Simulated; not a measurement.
# Sb4S4, a composed functional: a self-consistent calculation at fixed positions

Program: an electronic-structure code (development build), plane waves with its own PAW datasets. The cell is a known structure type with other elements put in, at an estimated volume. It was generated, and needn't be a real material.

## Input

Lengths are in Å, energies in eV and positions fractional. Keys for the starting density, mixing and convergence are left out.

```yaml
crystal:
  lattice:
    - [1.949682, 3.376947, 0.0]
    - [-1.949682, 3.376947, 0.0]
    - [0.0, 0.0, 16.859174]
  atoms:
    - { symbol: Sb, position: [0.33333, 0.33334, 0.17] }
    - { symbol: Sb, position: [0.66666, 0.66667, 0.67] }
    - { symbol: Sb, position: [0.33333, 0.33334, 0.33] }
    - { symbol: Sb, position: [0.66667, 0.66667, 0.83] }
    - { symbol: S, position: [0.33333, 0.33334, 0.6] }
    - { symbol: S, position: [0.66666, 0.66667, 0.1] }
    - { symbol: S, position: [0.33333, 0.33334, 0.9] }
    - { symbol: S, position: [0.66667, 0.66667, 0.4] }
kpoints:
  mp_grid: { grid: [5, 5, 1], shift: [0.0, 0.0, 0.5] }
magnetization:
  spin_polarized: false
scf:
  occupations: { method: fermi_dirac }
  lower_state_search: "off"
hamiltonian:
  pseudopotentials: { kind: paw }
  xc: { exchange: r2scan, correlation: pbe }
basis:
  ecutwfc: 500
```

## Result

- Free energy: -29614.6391 eV per cell, -3701.8299 eV per atom (its zero depends on the PAW datasets)
- Energy extrapolated to zero smearing: -29614.6322 eV per cell
- Valence electrons: 84
- k-points at the start of the run: 5
- Spin: not polarised

Electrons near each atom are the smooth valence density's integral over a sphere (radii in Å: Sb 1.40, S 1.32). The spheres may overlap, only waves up to 11 Å⁻¹ are summed, and the values aren't ionic charges.

| Atom | Electrons |
|---|---|
| Sb 1 | 13.06 |
| Sb 2 | 13.06 |
| Sb 3 | 13.06 |
| Sb 4 | 13.06 |
| S 5 | 5.38 |
| S 6 | 5.38 |
| S 7 | 5.38 |
| S 8 | 5.38 |

Long-wave Fourier components of the smooth valence density, as its integral over the cell times exp(-iG·r), in electrons:

| h k l | d, Å | Re | Im |
|---|---|---|---|
| 0 0 2 | 8.430 | -22.7 | 0.00 |
| 0 0 4 | 4.215 | -31.0 | 0.00 |
| 1 0 0 | 3.377 | -25.5 | 0.00 |
| 0 1 0 | 3.377 | -25.5 | 0.00 |
| 1 1 0 | 3.377 | -25.5 | 0.00 |
| 1 0 1 | 3.311 | -22.6 | 0.00 |
| 1 0 -1 | 3.311 | 22.6 | 0.00 |
| 0 1 1 | 3.311 | -22.6 | 0.00 |
| 0 1 -1 | 3.311 | 22.6 | 0.00 |
| 1 1 1 | 3.311 | 22.6 | 0.00 |
| 1 1 -1 | 3.311 | -22.6 | 0.00 |
| 1 0 2 | 3.135 | 8.02 | 0.00 |
| 1 0 -2 | 3.135 | 8.02 | 0.00 |
| 0 1 2 | 3.135 | 8.02 | 0.00 |

This state isn't known to be the ground state.
